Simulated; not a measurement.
# CrB15N16, r2SCAN +U: a self-consistent calculation at fixed positions

Program: an electronic-structure code (development build), plane waves with its own PAW datasets. The cell is a crystal's, with a point defect. It was generated, and needn't be a real material.

## Input

Lengths are in Å, energies in eV and positions fractional. Keys for the starting density, mixing and convergence are left out.

```yaml
crystal:
  lattice:
    - [-3.58499239, 3.58499239, 3.58499239]
    - [3.58499239, -3.58499239, 3.58499239]
    - [3.58499239, 3.58499239, -3.58499239]
  atoms:
    - { symbol: Cr, position: [0.0, 0.0, 0.0], spin: 1.0 }
    - { symbol: B, position: [0.0, 0.25, 0.75] }
    - { symbol: B, position: [0.0, 0.5, 0.5] }
    - { symbol: B, position: [0.0, 0.75, 0.25] }
    - { symbol: B, position: [0.25, 0.0, 0.75] }
    - { symbol: B, position: [0.25, 0.25, 0.5] }
    - { symbol: B, position: [0.25, 0.5, 0.25] }
    - { symbol: B, position: [0.25, 0.75, 0.0] }
    - { symbol: B, position: [0.5, 0.0, 0.5] }
    - { symbol: B, position: [0.5, 0.25, 0.25] }
    - { symbol: B, position: [0.5, 0.5, 0.0] }
    - { symbol: B, position: [0.5, 0.75, 0.75] }
    - { symbol: B, position: [0.75, 0.0, 0.25] }
    - { symbol: B, position: [0.75, 0.25, 0.0] }
    - { symbol: B, position: [0.75, 0.5, 0.75] }
    - { symbol: B, position: [0.75, 0.75, 0.5] }
    - { symbol: "N", position: [0.25, 0.25, 0.25] }
    - { symbol: "N", position: [0.25, 0.5, 0.0] }
    - { symbol: "N", position: [0.25, 0.75, 0.75] }
    - { symbol: "N", position: [0.25, 0.0, 0.5] }
    - { symbol: "N", position: [0.5, 0.25, 0.0] }
    - { symbol: "N", position: [0.5, 0.5, 0.75] }
    - { symbol: "N", position: [0.5, 0.75, 0.5] }
    - { symbol: "N", position: [0.5, 0.0, 0.25] }
    - { symbol: "N", position: [0.75, 0.25, 0.75] }
    - { symbol: "N", position: [0.75, 0.5, 0.5] }
    - { symbol: "N", position: [0.75, 0.75, 0.25] }
    - { symbol: "N", position: [0.75, 0.0, 0.0] }
    - { symbol: "N", position: [0.0, 0.25, 0.5] }
    - { symbol: "N", position: [0.0, 0.5, 0.25] }
    - { symbol: "N", position: [0.0, 0.75, 0.0] }
    - { symbol: "N", position: [0.0, 0.0, 0.75] }
kpoints:
  mp_grid: { grid: [4, 4, 4], shift: [0.0, 0.0, 0.0] }
magnetization:
  spin_polarized: true
scf:
  occupations: { method: gaussian, width: 0.0181 }
hamiltonian:
  pseudopotentials: { kind: paw }
  xc: r2scan
  hubbard:
    projectors: all-electron-ortho-atomic
    sites: [{ species: Cr, l: d, u_eff: 3.38 }]
basis:
  ecutwfc: 500
total_charge: 2
```

## Result

- Free energy: -11942.8559 eV per cell, -373.2142 eV per atom (its zero depends on the PAW datasets)
- Energy extrapolated to zero smearing: -11942.8559 eV per cell
- Valence electrons: 137
- k-points at the start of the run: 36 (the crystal's symmetry wasn't imposed)
- Spin: collinear
- Total spin moment of the cell: about 1.0 μB

Electrons near each atom are the smooth valence density's integral over a sphere (radii in Å: Cr 1.40, B 1.15, N 1.02). The spheres may overlap, only waves up to 11 Å⁻¹ are summed, and the values aren't ionic charges. The spin moments are the program's own, from other spheres that don't overlap.

| Atom | Electrons | Spin moment, μB |
|---|---|---|
| Cr 1 | 18.21 | 0.66 |
| B 2 | 4.35 | 0.01 |
| B 3 | 4.34 | 0.00 |
| B 4 | 4.35 | 0.01 |
| B 5 | 4.35 | 0.01 |
| B 6 | 4.33 | 0.00 |
| B 7 | 4.35 | 0.01 |
| B 8 | 4.33 | 0.00 |
| B 9 | 4.34 | 0.00 |
| B 10 | 4.35 | 0.01 |
| B 11 | 4.34 | 0.00 |
| B 12 | 4.35 | 0.01 |
| B 13 | 4.35 | 0.01 |
| B 14 | 4.33 | 0.00 |
| B 15 | 4.35 | 0.01 |
| B 16 | 4.33 | 0.00 |
| N 17 | 5.83 | -0.01 |
| N 18 | 5.54 | 0.00 |
| N 19 | 5.54 | 0.00 |
| N 20 | 5.54 | 0.00 |
| N 21 | 5.54 | 0.00 |
| N 22 | 5.54 | 0.00 |
| N 23 | 5.54 | 0.00 |
| N 24 | 5.54 | 0.00 |
| N 25 | 5.54 | 0.00 |
| N 26 | 5.54 | 0.00 |
| N 27 | 5.54 | 0.00 |
| N 28 | 5.83 | -0.01 |
| N 29 | 5.54 | 0.00 |
| N 30 | 5.54 | 0.00 |
| N 31 | 5.83 | -0.01 |
| N 32 | 5.83 | -0.01 |

Eigenvalues of the Hubbard occupation matrices (spin up; spin down):

- Cr 1 3d: 0.30 0.47 0.51 0.51 0.97; 0.19 0.24 0.46 0.47 0.47

Long-wave Fourier components of the smooth valence density, as its integral over the cell times exp(-iG·r), in electrons:

| h k l | d, Å | Re | Im |
|---|---|---|---|
| 1 0 0 | 5.070 | 9.53 | 0.00 |
| 0 0 1 | 5.070 | 9.51 | 0.00 |
| 0 1 0 | 5.070 | 9.53 | 0.00 |
| 0 1 -1 | 5.070 | 9.53 | 0.00 |
| 1 0 -1 | 5.070 | 9.53 | 0.00 |
| 1 -1 0 | 5.070 | 9.51 | 0.00 |
| 1 1 -1 | 3.585 | 8.72 | 0.00 |
| 1 -1 1 | 3.585 | 8.73 | 0.00 |
| 1 -1 -1 | 3.585 | 8.73 | 0.00 |
| 0 1 -2 | 2.927 | 7.96 | -0.10 |
| 1 0 1 | 2.927 | 7.96 | -0.10 |
| 1 1 0 | 2.927 | 7.98 | -0.12 |
| 1 1 -2 | 2.927 | 7.98 | -0.12 |
| 2 0 -1 | 2.927 | 7.98 | 0.12 |

This state isn't known to be the ground state.
